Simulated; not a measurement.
# Hf2PbSiS4, r2SCAN: a self-consistent calculation at fixed positions

Program: an electronic-structure code (development build), plane waves with its own PAW datasets. The cell is a known structure type with other elements put in, at an estimated volume. It was generated, and needn't be a real material.

## Input

Lengths are in Å, energies in eV and positions fractional. Keys for the starting density, mixing and convergence are left out.

```yaml
crystal:
  lattice:
    - [-3.33174, 3.33174, 3.987333]
    - [3.33174, -3.33174, 3.987333]
    - [3.33174, 3.33174, -3.987333]
  atoms:
    - { symbol: Hf, position: [0.75, 0.25, 0.5] }
    - { symbol: Hf, position: [0.25, 0.75, 0.5] }
    - { symbol: Pb, position: [0.5, 0.5, 0.0] }
    - { symbol: Si, position: [0.0, 0.0, 0.0] }
    - { symbol: S, position: [0.34781, 0.34781, 0.38182] }
    - { symbol: S, position: [0.65219, 0.03401, 0.0] }
    - { symbol: S, position: [0.96599, 0.96599, 0.61818] }
    - { symbol: S, position: [0.03401, 0.65219, 0.0] }
kpoints:
  mp_grid: { grid: [4, 4, 4], shift: [0.5, 0.5, 0.5] }
magnetization:
  spin_polarized: false
scf:
  occupations: { method: gaussian, width: 0.0336 }
  lower_state_search: "off"
hamiltonian:
  pseudopotentials: { kind: paw }
  xc: r2scan
basis:
  ecutwfc: 500
```

## Result

- Free energy: -47652.8814 eV per cell, -5956.6102 eV per atom (its zero depends on the PAW datasets)
- Energy extrapolated to zero smearing: -47652.8777 eV per cell
- Valence electrons: 94
- k-points at the start of the run: 11
- Spin: not polarised

Electrons near each atom are the smooth valence density's integral over a sphere (radii in Å: Hf 1.40, Pb 1.40, Si 1.40, S 1.32). The spheres may overlap, only waves up to 11 Å⁻¹ are summed, and the values aren't ionic charges.

| Atom | Electrons |
|---|---|
| Hf 1 | 23.94 |
| Hf 2 | 23.94 |
| Pb 3 | 11.85 |
| Si 4 | 3.82 |
| S 5 | 5.55 |
| S 6 | 5.55 |
| S 7 | 5.55 |
| S 8 | 5.55 |

Long-wave Fourier components of the smooth valence density, as its integral over the cell times exp(-iG·r), in electrons:

| h k l | d, Å | Re | Im |
|---|---|---|---|
| 0 1 0 | 5.113 | -4.83 | 0.00 |
| 0 1 -1 | 5.113 | -4.83 | 0.00 |
| 1 0 0 | 5.113 | -4.83 | 0.00 |
| 1 0 -1 | 5.113 | -4.83 | 0.00 |
| 1 -1 0 | 4.712 | -28.2 | 0.00 |
| 0 0 1 | 4.712 | -28.2 | 0.00 |
| 1 1 -1 | 3.987 | -34.9 | 0.00 |
| 1 -1 1 | 3.332 | 37.5 | 0.00 |
| 1 -1 -1 | 3.332 | 37.5 | 0.00 |
| 0 2 -1 | 3.044 | 42.9 | -8.69 |
| 1 1 0 | 3.044 | 42.9 | 8.69 |
| 1 1 -2 | 3.044 | 42.9 | 8.69 |
| 2 0 -1 | 3.044 | 42.9 | -8.69 |
| 0 1 1 | 2.792 | -7.41 | 4.91 |

This state isn't known to be the ground state.
